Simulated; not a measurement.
# Ni4S4Sb4, r2SCAN: a self-consistent calculation at fixed positions

Program: an electronic-structure code (development build), plane waves with its own PAW datasets. The cell is a crystal's, with a point defect. It was generated, and needn't be a real material.

## Input

Lengths are in Å, energies in eV and positions fractional. Keys for the starting density, mixing and convergence are left out.

```yaml
crystal:
  lattice:
    - [5.658945, -0.086632, -0.134197]
    - [-0.086632, 5.727898, -0.055893]
    - [-0.134197, -0.055893, 5.990971]
  atoms:
    - { symbol: Ni, position: [0.038983, 0.974695, 0.023713] }
    - { symbol: Ni, position: [0.500065, 0.009137, 0.439425] }
    - { symbol: Ni, position: [0.462647, 0.531432, 0.006782] }
    - { symbol: S, position: [0.037206, 0.45051, 0.526652] }
    - { symbol: Sb, position: [0.378153, 0.152648, 0.911273] }
    - { symbol: Sb, position: [0.110281, 0.874696, 0.419239] }
    - { symbol: Sb, position: [0.865718, 0.405236, 0.151373] }
    - { symbol: Sb, position: [0.610122, 0.657168, 0.616978] }
    - { symbol: Ni, position: [0.418777, 0.43928, 0.351872] }
    - { symbol: S, position: [0.133827, 0.525644, 0.876759] }
    - { symbol: S, position: [0.858132, 0.085666, 0.590748] }
    - { symbol: S, position: [0.575291, 0.863382, 0.129319] }
kpoints:
  mp_grid: { grid: [3, 3, 3], shift: [0.0, 0.5, 0.5] }
magnetization:
  spin_polarized: false
scf:
  occupations: { method: cold, width: 0.198 }
  lower_state_search: "off"
hamiltonian:
  pseudopotentials: { kind: paw }
  xc: r2scan
basis:
  ecutwfc: 500
```

## Result

- Free energy: -52994.5877 eV per cell, -4416.2156 eV per atom (its zero depends on the PAW datasets)
- Energy extrapolated to zero smearing: -52994.5824 eV per cell
- Valence electrons: 156
- k-points at the start of the run: 14
- Spin: not polarised

Electrons near each atom are the smooth valence density's integral over a sphere (radii in Å: Ni 1.38, S 1.32, Sb 1.40). The spheres may overlap, only waves up to 11 Å⁻¹ are summed, and the values aren't ionic charges.

| Atom | Electrons |
|---|---|
| Ni 1 | 17.69 |
| Ni 2 | 18.35 |
| Ni 3 | 18.87 |
| S 4 | 5.71 |
| Sb 5 | 13.45 |
| Sb 6 | 13.54 |
| Sb 7 | 13.26 |
| Sb 8 | 13.37 |
| Ni 9 | 18.00 |
| S 10 | 5.91 |
| S 11 | 5.71 |
| S 12 | 5.76 |

Long-wave Fourier components of the smooth valence density, as its integral over the cell times exp(-iG·r), in electrons:

| h k l | d, Å | Re | Im |
|---|---|---|---|
| 0 0 1 | 5.985 | 3.31 | -20.8 |
| 0 1 0 | 5.725 | -1.91 | 1.28 |
| 1 0 0 | 5.652 | -25.3 | -14.0 |
| 1 0 -1 | 4.208 | 14.7 | -7.28 |
| 0 1 -1 | 4.179 | -4.05 | -13.7 |
| 0 1 1 | 4.096 | -12.2 | -6.16 |
| 1 -1 0 | 4.086 | 24.0 | -7.88 |
| 1 0 1 | 4.017 | 10.0 | -4.77 |
| 1 1 0 | 3.961 | 16.8 | -3.65 |
| 1 -1 -1 | 3.405 | 23.1 | -8.03 |
| 1 1 -1 | 3.376 | 13.4 | 6.70 |
| 1 -1 1 | 3.345 | 15.2 | 0.49 |
| 1 1 1 | 3.235 | 21.5 | -17.3 |
| 0 0 2 | 2.993 | 42.7 | 12.5 |

This state isn't known to be the ground state.
